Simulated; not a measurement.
# Rb2MoCaF6, revPBE: a self-consistent calculation at fixed positions

Program: an electronic-structure code (development build), plane waves with its own PAW datasets. The cell is a slab in vacuum. It was generated, and needn't be a real material.

## Input

Lengths are in Å, energies in eV and positions fractional. Keys for the starting density, mixing and convergence are left out.

```yaml
crystal:
  lattice:
    - [6.025657, 0.0, 0.0]
    - [2.986364, 5.124355, 0.0]
    - [0.0, 0.0, 13.887855]
  atoms:
    - { symbol: Rb, position: [0.500102, 0.405345, 0.216914] }
    - { symbol: Rb, position: [0.800761, 0.781143, 0.043441] }
    - { symbol: Mo, position: [0.157443, 0.104509, 0.135731], spin: 2.0 }
    - { symbol: Ca, position: [0.8593, 0.725621, 0.291575] }
    - { symbol: F, position: [0.29292, 0.250195, 0.041019] }
    - { symbol: F, position: [0.982877, 0.392969, 0.211378] }
    - { symbol: F, position: [0.968188, 0.945048, 0.210621] }
    - { symbol: F, position: [0.280349, 0.804409, 0.042222] }
    - { symbol: F, position: [0.447168, 0.949614, 0.207643] }
    - { symbol: F, position: [0.834556, 0.268465, 0.050206] }
kpoints:
  mp_grid: { grid: [4, 4, 1], shift: [0.5, 0.0, 0.0] }
magnetization:
  spin_polarized: true
scf:
  occupations: { method: cold, width: 0.0393 }
hamiltonian:
  pseudopotentials: { kind: paw }
  xc: revpbe
basis:
  ecutwfc: 420
```

## Result

- Free energy: -18189.6009 eV per cell, -1818.9601 eV per atom (its zero depends on the PAW datasets)
- Energy extrapolated to zero smearing: -18189.6009 eV per cell
- Valence electrons: 84
- k-points at the start of the run: 8
- Spin: collinear
- Total spin moment of the cell: about 3.2 μB

Electrons near each atom are the smooth valence density's integral over a sphere (radii in Å: Rb 1.40, Mo 1.40, Ca 1.40, F 0.96). The spheres may overlap, only waves up to 11 Å⁻¹ are summed, and the values aren't ionic charges. The spin moments are the program's own, from other spheres that don't overlap.

| Atom | Electrons | Spin moment, μB |
|---|---|---|
| Rb 1 | 7.48 | 0.01 |
| Rb 2 | 7.47 | 0.00 |
| Mo 3 | 13.70 | 1.25 |
| Ca 4 | 8.65 | 0.04 |
| F 5 | 6.72 | 0.06 |
| F 6 | 6.88 | 0.04 |
| F 7 | 6.77 | 0.02 |
| F 8 | 6.71 | 0.05 |
| F 9 | 6.85 | 0.07 |
| F 10 | 6.71 | 0.04 |

Long-wave Fourier components of the smooth valence density, as its integral over the cell times exp(-iG·r), in electrons:

| h k l | d, Å | Re | Im |
|---|---|---|---|
| 0 0 1 | 13.888 | 41.7 | -55.8 |
| 0 0 2 | 6.944 | -9.60 | -35.3 |
| 1 0 0 | 5.206 | 13.4 | -4.36 |
| 1 1 0 | 5.183 | -7.23 | -10.9 |
| 0 1 0 | 5.124 | 12.0 | -3.18 |
| 1 0 1 | 4.875 | 3.85 | -18.6 |
| 1 0 -1 | 4.875 | 6.13 | 1.56 |
| 1 1 1 | 4.856 | -6.36 | -5.05 |
| 1 1 -1 | 4.856 | 6.73 | -16.5 |
| 0 1 1 | 4.808 | 7.74 | -15.1 |
| 0 1 -1 | 4.808 | 10.6 | 0.36 |
| 0 0 3 | 4.629 | -3.12 | -0.57 |
| 1 0 2 | 4.165 | -14.4 | -10.1 |
| 1 0 -2 | 4.165 | 7.40 | 0.00 |

A later search on this cell and these settings reached a state 1.1 meV per atom lower, so the state above isn't the ground state.
